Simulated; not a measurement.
# Br6InCs2, PBEsol: a self-consistent calculation at fixed positions

Program: an electronic-structure code (development build), plane waves with its own PAW datasets. The cell is a known structure type with other elements put in, then strained and with its atoms displaced. It was generated, and needn't be a real material.

## Input

Lengths are in Å, energies in eV and positions fractional. Keys for the starting density, mixing and convergence are left out.

```yaml
crystal:
  lattice:
    - [-0.14275, 5.220819, 5.226708]
    - [5.216249, -0.039069, 5.123027]
    - [5.243604, 5.144493, -0.066424]
  atoms:
    - { symbol: Br, position: [0.713444, 0.299241, 0.225126] }
    - { symbol: Br, position: [0.260959, 0.715637, 0.247018] }
    - { symbol: Br, position: [0.240456, 0.733959, 0.768374] }
    - { symbol: Br, position: [0.791095, 0.231944, 0.72185] }
    - { symbol: Br, position: [0.229491, 0.249128, 0.765733] }
    - { symbol: Br, position: [0.732092, 0.773632, 0.243288] }
    - { symbol: In, position: [0.48193, 0.534228, 0.504434] }
    - { symbol: Cs, position: [0.248524, 0.297036, 0.248258] }
    - { symbol: Cs, position: [0.737236, 0.740289, 0.732119] }
kpoints:
  mp_grid: { grid: [3, 3, 3], shift: [0.5, 0.0, 0.0] }
magnetization:
  spin_polarized: false
scf:
  occupations: { method: fermi_dirac, width: 0.1234 }
  lower_state_search: "off"
hamiltonian:
  pseudopotentials: { kind: paw }
  xc: pbesol
basis:
  ecutwfc: 420
```

## Result

- Free energy: -33125.6581 eV per cell, -3680.6287 eV per atom (its zero depends on the PAW datasets)
- Energy extrapolated to zero smearing: -33125.4954 eV per cell
- Valence electrons: 73
- k-points at the start of the run: 14
- Spin: not polarised

Electrons near each atom are the smooth valence density's integral over a sphere (radii in Å: Br 1.40, In 1.40, Cs 1.40). The spheres may overlap, only waves up to 11 Å⁻¹ are summed, and the values aren't ionic charges.

| Atom | Electrons |
|---|---|
| Br 1 | 6.02 |
| Br 2 | 6.11 |
| Br 3 | 6.11 |
| Br 4 | 6.00 |
| Br 5 | 5.99 |
| Br 6 | 6.07 |
| In 7 | 11.51 |
| Cs 8 | 6.71 |
| Cs 9 | 6.69 |

Long-wave Fourier components of the smooth valence density, as its integral over the cell times exp(-iG·r), in electrons:

| h k l | d, Å | Re | Im |
|---|---|---|---|
| 1 0 0 | 6.170 | -11.2 | -1.56 |
| 0 0 1 | 6.052 | -10.2 | 0.17 |
| 0 1 0 | 6.010 | -15.0 | 2.62 |
| 1 1 1 | 5.952 | -6.31 | 1.44 |
| 0 1 1 | 5.298 | 8.60 | 0.71 |
| 1 1 0 | 5.206 | 8.95 | -0.30 |
| 1 0 1 | 5.201 | 8.52 | 2.96 |
| 1 0 -1 | 3.775 | 9.14 | -3.11 |
| 1 -1 0 | 3.753 | 9.60 | 6.46 |
| 2 1 1 | 3.692 | 8.87 | 1.10 |
| 1 1 2 | 3.672 | 8.93 | -3.19 |
| 0 1 -1 | 3.667 | 8.56 | -4.20 |
| 1 2 1 | 3.655 | 7.72 | -1.22 |
| 1 -1 -1 | 3.235 | -7.06 | -2.95 |

This state isn't known to be the ground state.
